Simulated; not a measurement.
# HoS, PBE: a self-consistent calculation at fixed positions

Program: an electronic-structure code (development build), plane waves with its own PAW datasets. The cell is a known structure type with other elements put in, at an estimated volume. It was generated, and needn't be a real material.

## Input

Lengths are in Å, energies in eV and positions fractional. Keys for the starting density, mixing and convergence are left out.

```yaml
crystal:
  lattice:
    - [3.903759, 0.0, 0.0]
    - [0.0, 3.903759, 0.0]
    - [0.0, 0.0, 3.903759]
  atoms:
    - { symbol: Ho, position: [0.5, 0.5, 0.5] }
    - { symbol: S, position: [0.0, 0.0, 0.0] }
kpoints:
  mp_grid: { grid: [5, 5, 5], shift: [0.0, 0.0, 0.0] }
magnetization:
  spin_polarized: false
scf:
  occupations: { method: fermi_dirac, width: 0.1313 }
  lower_state_search: "off"
hamiltonian:
  pseudopotentials: { kind: paw }
  xc: pbe
basis:
  ecutwfc: 420
```

## Result

- Free energy: -12222.0893 eV per cell, -6111.0446 eV per atom (its zero depends on the PAW datasets)
- Energy extrapolated to zero smearing: -12221.6085 eV per cell
- Valence electrons: 27
- k-points at the start of the run: 10
- Spin: not polarised

Electrons near each atom are the smooth valence density's integral over a sphere (radii in Å: Ho 1.40, S 1.32). The spheres may overlap, only waves up to 11 Å⁻¹ are summed, and the values aren't ionic charges.

| Atom | Electrons |
|---|---|
| Ho 1 | 18.79 |
| S 2 | 5.16 |

Long-wave Fourier components of the smooth valence density, as its integral over the cell times exp(-iG·r), in electrons:

| h k l | d, Å | Re | Im |
|---|---|---|---|
| 0 0 1 | 3.904 | -11.9 | 0.00 |
| 0 1 0 | 3.904 | -11.9 | 0.00 |
| 1 0 0 | 3.904 | -11.9 | 0.00 |
| 0 1 1 | 2.760 | 15.1 | 0.00 |
| 0 1 -1 | 2.760 | 15.1 | 0.00 |
| 1 0 1 | 2.760 | 15.1 | 0.00 |
| 1 0 -1 | 2.760 | 15.1 | 0.00 |
| 1 1 0 | 2.760 | 15.1 | 0.00 |
| 1 -1 0 | 2.760 | 15.1 | 0.00 |
| 1 1 1 | 2.254 | -9.74 | 0.00 |
| 1 1 -1 | 2.254 | -9.74 | 0.00 |
| 1 -1 1 | 2.254 | -9.74 | 0.00 |
| 1 -1 -1 | 2.254 | -9.74 | 0.00 |
| 0 0 2 | 1.952 | 9.87 | 0.00 |

This state isn't known to be the ground state.
